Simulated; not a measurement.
# F11NaNb2Ag, PBE: a self-consistent calculation at fixed positions

Program: an electronic-structure code (development build), plane waves with its own PAW datasets. The cell is a known structure type with other elements put in, at an estimated volume. It was generated, and needn't be a real material.

## Input

Lengths are in Å, energies in eV and positions fractional. Keys for the starting density, mixing and convergence are left out.

```yaml
crystal:
  lattice:
    - [7.897835, 0.0, 0.0]
    - [-0.664595, 5.726411, 0.0]
    - [-2.169412, -1.905422, 5.143292]
  atoms:
    - { symbol: F, position: [0.3462, 0.7313, 0.6012] }
    - { symbol: F, position: [0.6538, 0.2687, 0.3988] }
    - { symbol: F, position: [0.0108, 0.3366, 0.3448] }
    - { symbol: F, position: [0.9892, 0.6634, 0.6552] }
    - { symbol: Na, position: [0.0, 0.0, 0.0] }
    - { symbol: F, position: [0.5, 0.5, 0.0] }
    - { symbol: F, position: [0.3136, 0.222, 0.519] }
    - { symbol: F, position: [0.6864, 0.778, 0.481] }
    - { symbol: Nb, position: [0.2311, 0.5042, 0.7359] }
    - { symbol: Nb, position: [0.7689, 0.4958, 0.2641] }
    - { symbol: F, position: [0.1106, 0.2627, 0.8416] }
    - { symbol: F, position: [0.8894, 0.7373, 0.1584] }
    - { symbol: F, position: [0.7144, 0.204, 0.9431] }
    - { symbol: F, position: [0.2856, 0.796, 0.0569] }
    - { symbol: Ag, position: [0.5, 0.0, 0.5] }
kpoints:
  mp_grid: { grid: [3, 4, 4], shift: [0.5, 0.0, 0.5] }
magnetization:
  spin_polarized: false
scf:
  occupations: { method: fermi_dirac }
  lower_state_search: "off"
hamiltonian:
  pseudopotentials: { kind: paw }
  xc: pbe
basis:
  ecutwfc: 420
```

## Result

- Free energy: -27083.2306 eV per cell, -1805.5487 eV per atom (its zero depends on the PAW datasets)
- Energy extrapolated to zero smearing: -27083.1386 eV per cell
- Valence electrons: 131
- k-points at the start of the run: 24
- Spin: not polarised

Electrons near each atom are the smooth valence density's integral over a sphere (radii in Å: F 0.96, Na 1.40, Nb 1.40, Ag 1.40). The spheres may overlap, only waves up to 11 Å⁻¹ are summed, and the values aren't ionic charges.

| Atom | Electrons |
|---|---|
| F 1 | 6.70 |
| F 2 | 6.70 |
| F 3 | 6.72 |
| F 4 | 6.72 |
| Na 5 | 8.29 |
| F 6 | 6.71 |
| F 7 | 6.71 |
| F 8 | 6.71 |
| Nb 9 | 11.39 |
| Nb 10 | 11.39 |
| F 11 | 6.71 |
| F 12 | 6.71 |
| F 13 | 6.69 |
| F 14 | 6.69 |
| Ag 15 | 18.13 |

Long-wave Fourier components of the smooth valence density, as its integral over the cell times exp(-iG·r), in electrons:

| h k l | d, Å | Re | Im |
|---|---|---|---|
| 1 0 0 | 7.123 | -5.47 | 0.00 |
| 1 0 -1 | 5.374 | -5.15 | 0.00 |
| 0 1 0 | 5.370 | -5.28 | 0.00 |
| 0 0 1 | 5.143 | -15.1 | 0.00 |
| 1 -1 0 | 4.900 | -14.8 | 0.00 |
| 0 1 -1 | 4.597 | -6.74 | 0.00 |
| 1 1 -1 | 4.192 | 58.4 | 0.00 |
| 1 1 0 | 3.859 | -8.78 | 0.00 |
| 2 0 -1 | 3.756 | -10.2 | 0.00 |
| 1 -1 1 | 3.600 | 1.49 | 0.00 |
| 2 0 0 | 3.561 | 2.86 | 0.00 |
| 1 0 1 | 3.527 | 44.6 | 0.00 |
| 1 -1 -1 | 3.498 | 38.4 | 0.00 |
| 2 -1 0 | 3.370 | 39.0 | 0.00 |

This state isn't known to be the ground state.
